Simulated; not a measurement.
# Pd4Sb4S4, PBEsol with spin-orbit coupling: a self-consistent calculation at fixed positions

Program: an electronic-structure code (development build), plane waves with its own PAW datasets. The cell is a known structure type with other elements put in, at an estimated volume. It was generated, and needn't be a real material.

## Input

Lengths are in Å, energies in eV and positions fractional. Keys for the starting density, mixing and convergence are left out.

```yaml
crystal:
  lattice:
    - [6.234692, 0.0, 0.0]
    - [0.0, 6.234692, 0.0]
    - [0.0, 0.0, 6.234692]
  atoms:
    - { symbol: Pd, position: [0.2539, 0.7461, 0.2461] }
    - { symbol: Pd, position: [0.2461, 0.2539, 0.7461] }
    - { symbol: Pd, position: [0.7539, 0.7539, 0.7539] }
    - { symbol: Pd, position: [0.7461, 0.2461, 0.2539] }
    - { symbol: Sb, position: [0.12677, 0.12677, 0.12677] }
    - { symbol: Sb, position: [0.37323, 0.87323, 0.62677] }
    - { symbol: Sb, position: [0.62677, 0.37323, 0.87323] }
    - { symbol: Sb, position: [0.87323, 0.62677, 0.37323] }
    - { symbol: S, position: [0.63232, 0.86768, 0.13232] }
    - { symbol: S, position: [0.86768, 0.13232, 0.63232] }
    - { symbol: S, position: [0.13232, 0.63232, 0.86768] }
    - { symbol: S, position: [0.36768, 0.36768, 0.36768] }
kpoints:
  mp_grid: { grid: [3, 3, 3], shift: [0.5, 0.5, 0.5] }
magnetization:
  noncollinear: true
  spin_orbit: true
scf:
  occupations: { method: fermi_dirac }
hamiltonian:
  pseudopotentials: { kind: paw_fr }
  xc: pbesol
basis:
  ecutwfc: 420
```

## Result

- Free energy: -56821.2970 eV per cell, -4735.1081 eV per atom (its zero depends on the PAW datasets)
- Energy extrapolated to zero smearing: -56821.2047 eV per cell
- Valence electrons: 156
- k-points at the start of the run: 4
- Spin: spinor wavefunctions, with every site's spin moment under 0.01 μB

Electrons near each atom are the smooth valence density's integral over a sphere (radii in Å: Pd 1.40, Sb 1.40, S 1.32). The spheres may overlap, only waves up to 11 Å⁻¹ are summed, and the values aren't ionic charges.

| Atom | Electrons |
|---|---|
| Pd 1 | 17.42 |
| Pd 2 | 17.42 |
| Pd 3 | 17.42 |
| Pd 4 | 17.42 |
| Sb 5 | 13.10 |
| Sb 6 | 13.10 |
| Sb 7 | 13.10 |
| Sb 8 | 13.10 |
| S 9 | 5.25 |
| S 10 | 5.25 |
| S 11 | 5.25 |
| S 12 | 5.25 |

Long-wave Fourier components of the smooth valence density, as its integral over the cell times exp(-iG·r), in electrons:

| h k l | d, Å | Re | Im |
|---|---|---|---|
| 0 1 1 | 4.409 | 0.00 | -13.2 |
| 0 1 -1 | 4.409 | 0.00 | -13.2 |
| 1 0 1 | 4.409 | 0.00 | -13.2 |
| 1 0 -1 | 4.409 | 0.00 | 13.2 |
| 1 1 0 | 4.409 | 0.00 | -13.2 |
| 1 -1 0 | 4.409 | 0.00 | -13.2 |
| 1 1 1 | 3.600 | 9.68 | -32.5 |
| 1 1 -1 | 3.600 | 9.68 | 32.5 |
| 1 -1 1 | 3.600 | 9.68 | 32.5 |
| 1 -1 -1 | 3.600 | 9.68 | -32.5 |
| 0 0 2 | 3.117 | -49.6 | 0.00 |
| 0 2 0 | 3.117 | -49.6 | 0.00 |
| 2 0 0 | 3.117 | -49.6 | 0.00 |
| 0 1 2 | 2.788 | 0.00 | -29.1 |

This state isn't known to be the ground state.
